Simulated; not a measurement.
# NdO2, r2SCANh: a self-consistent calculation at fixed positions

Program: an electronic-structure code (development build), plane waves with its own PAW datasets. The cell is a known structure type with other elements put in, at an estimated volume. It was generated, and needn't be a real material.

## Input

Lengths are in Å, energies in eV and positions fractional. Keys for the starting density, mixing and convergence are left out.

```yaml
crystal:
  lattice:
    - [0.0, 2.688479, 2.688479]
    - [2.688479, 0.0, 2.688479]
    - [2.688479, 2.688479, 0.0]
  atoms:
    - { symbol: Nd, position: [0.0, 0.0, 0.0] }
    - { symbol: O, position: [0.25, 0.25, 0.25] }
    - { symbol: O, position: [0.75, 0.75, 0.75] }
kpoints:
  mp_grid: { grid: [4, 4, 4], shift: [0, 0, 0] }
magnetization:
  spin_polarized: false
scf:
  occupations: { method: fermi_dirac }
hamiltonian:
  pseudopotentials: { kind: paw }
  xc: r2scanh
basis:
  ecutwfc: 500
```

## Result

The hybrid ran on the mesh above. Its free energy and density were then corrected to a 6×6×6 mesh, by adding the change that an r2SCAN run showed between the two meshes.

- Free energy: -8482.8660 eV per cell, -2827.6220 eV per atom (its zero depends on the PAW datasets)
- Valence electrons: 26
- Spin: not polarised

Electrons near each atom are the smooth valence density's integral over a sphere (radii in Å: Nd 1.40, O 0.95). The spheres may overlap, only waves up to 11 Å⁻¹ are summed, and the values aren't ionic charges.

| Atom | Electrons |
|---|---|
| Nd 1 | 11.54 |
| O 2 | 5.72 |
| O 3 | 5.72 |

Long-wave Fourier components of the smooth valence density, as its integral over the cell times exp(-iG·r), in electrons:

| h k l | d, Å | Re | Im |
|---|---|---|---|
| 0 0 1 | 3.104 | 6.72 | 0.00 |
| 0 1 0 | 3.104 | 6.72 | 0.00 |
| 1 0 0 | 3.104 | 6.72 | 0.00 |
| 1 1 1 | 3.104 | 6.72 | 0.00 |
| 0 1 1 | 2.688 | -2.93 | 0.00 |
| 1 0 1 | 2.688 | -2.94 | 0.00 |
| 1 1 0 | 2.688 | -2.93 | 0.00 |
| 0 1 -1 | 1.901 | 8.24 | 0.00 |
| 1 0 -1 | 1.901 | 8.17 | 0.00 |
| 1 1 2 | 1.901 | 8.24 | 0.00 |
| 1 -1 0 | 1.901 | 8.24 | 0.00 |
| 1 2 1 | 1.901 | 8.28 | 0.00 |
| 2 1 1 | 1.901 | 8.24 | 0.00 |
| 0 1 2 | 1.621 | 1.41 | 0.00 |

A later search on this cell and these settings reached a lower state, so the state above isn't the ground state.
